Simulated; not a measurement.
# Cl7Li6Co, r2SCAN: a self-consistent calculation at fixed positions

Program: an electronic-structure code (development build), plane waves with its own PAW datasets. The cell is a crystal's, with a point defect. It was generated, and needn't be a real material.

## Input

Lengths are in Å, energies in eV and positions fractional. Keys for the starting density, mixing and convergence are left out.

```yaml
crystal:
  lattice:
    - [0.014506, 5.225889, 5.159963]
    - [5.213308, 0.021962, 5.152508]
    - [5.20691, 5.212036, 0.02836]
  atoms:
    - { symbol: Cl, position: [0.751436, 0.233683, 0.257856] }
    - { symbol: Cl, position: [0.23698, 0.765935, 0.244408] }
    - { symbol: Cl, position: [0.761713, 0.240045, 0.765823] }
    - { symbol: Cl, position: [0.236894, 0.237828, 0.750698] }
    - { symbol: Cl, position: [0.741507, 0.761512, 0.25267] }
    - { symbol: Cl, position: [0.264789, 0.24026, 0.246923] }
    - { symbol: Cl, position: [0.746839, 0.753871, 0.752512] }
    - { symbol: Li, position: [0.500085, 0.998671, 0.998515] }
    - { symbol: Li, position: [0.501336, 0.991646, 0.497557] }
    - { symbol: Li, position: [0.994559, 0.518831, 0.492485] }
    - { symbol: Li, position: [0.998148, 0.514441, 0.988304] }
    - { symbol: Li, position: [0.504005, 0.507654, 0.990365] }
    - { symbol: Li, position: [0.007591, 0.988416, 0.492112] }
    - { symbol: Co, position: [0.995061, 0.002842, 0.009146] }
kpoints:
  mp_grid: { grid: [3, 3, 3], shift: [0.0, 0.0, 0.0] }
magnetization:
  spin_polarized: false
scf:
  occupations: { method: fermi_dirac }
  lower_state_search: "off"
hamiltonian:
  pseudopotentials: { kind: paw }
  xc: r2scan
basis:
  ecutwfc: 500
```

## Result

- Free energy: -13969.3604 eV per cell, -997.8115 eV per atom (its zero depends on the PAW datasets)
- Energy extrapolated to zero smearing: -13969.2689 eV per cell
- Valence electrons: 84
- k-points at the start of the run: 14
- Spin: not polarised

Electrons near each atom are the smooth valence density's integral over a sphere (radii in Å: Cl 1.28, Li 1.40, Co 1.39). The spheres may overlap, only waves up to 11 Å⁻¹ are summed, and the values aren't ionic charges.

| Atom | Electrons |
|---|---|
| Cl 1 | 6.27 |
| Cl 2 | 6.27 |
| Cl 3 | 6.25 |
| Cl 4 | 6.25 |
| Cl 5 | 6.25 |
| Cl 6 | 6.26 |
| Cl 7 | 6.28 |
| Li 8 | 2.59 |
| Li 9 | 2.58 |
| Li 10 | 2.56 |
| Li 11 | 2.42 |
| Li 12 | 2.49 |
| Li 13 | 2.54 |
| Co 14 | 16.17 |

Long-wave Fourier components of the smooth valence density, as its integral over the cell times exp(-iG·r), in electrons:

| h k l | d, Å | Re | Im |
|---|---|---|---|
| 1 1 1 | 6.011 | 17.7 | -6.88 |
| 1 0 0 | 5.989 | 16.0 | 6.67 |
| 0 1 0 | 5.977 | 18.6 | -5.44 |
| 0 0 1 | 5.967 | 16.1 | -6.92 |
| 1 0 1 | 5.208 | 4.99 | 0.54 |
| 0 1 1 | 5.203 | 16.2 | -2.79 |
| 1 1 0 | 5.142 | 4.96 | 0.13 |
| 1 1 2 | 3.684 | 14.2 | -0.27 |
| 1 -1 0 | 3.678 | 14.3 | 0.38 |
| 2 1 1 | 3.672 | 5.61 | -1.34 |
| 1 2 1 | 3.665 | 14.4 | -2.40 |
| 1 0 -1 | 3.650 | 14.2 | 0.46 |
| 0 1 -1 | 3.646 | 5.47 | 1.25 |
| 2 1 2 | 3.145 | 11.9 | -4.33 |

This state isn't known to be the ground state.
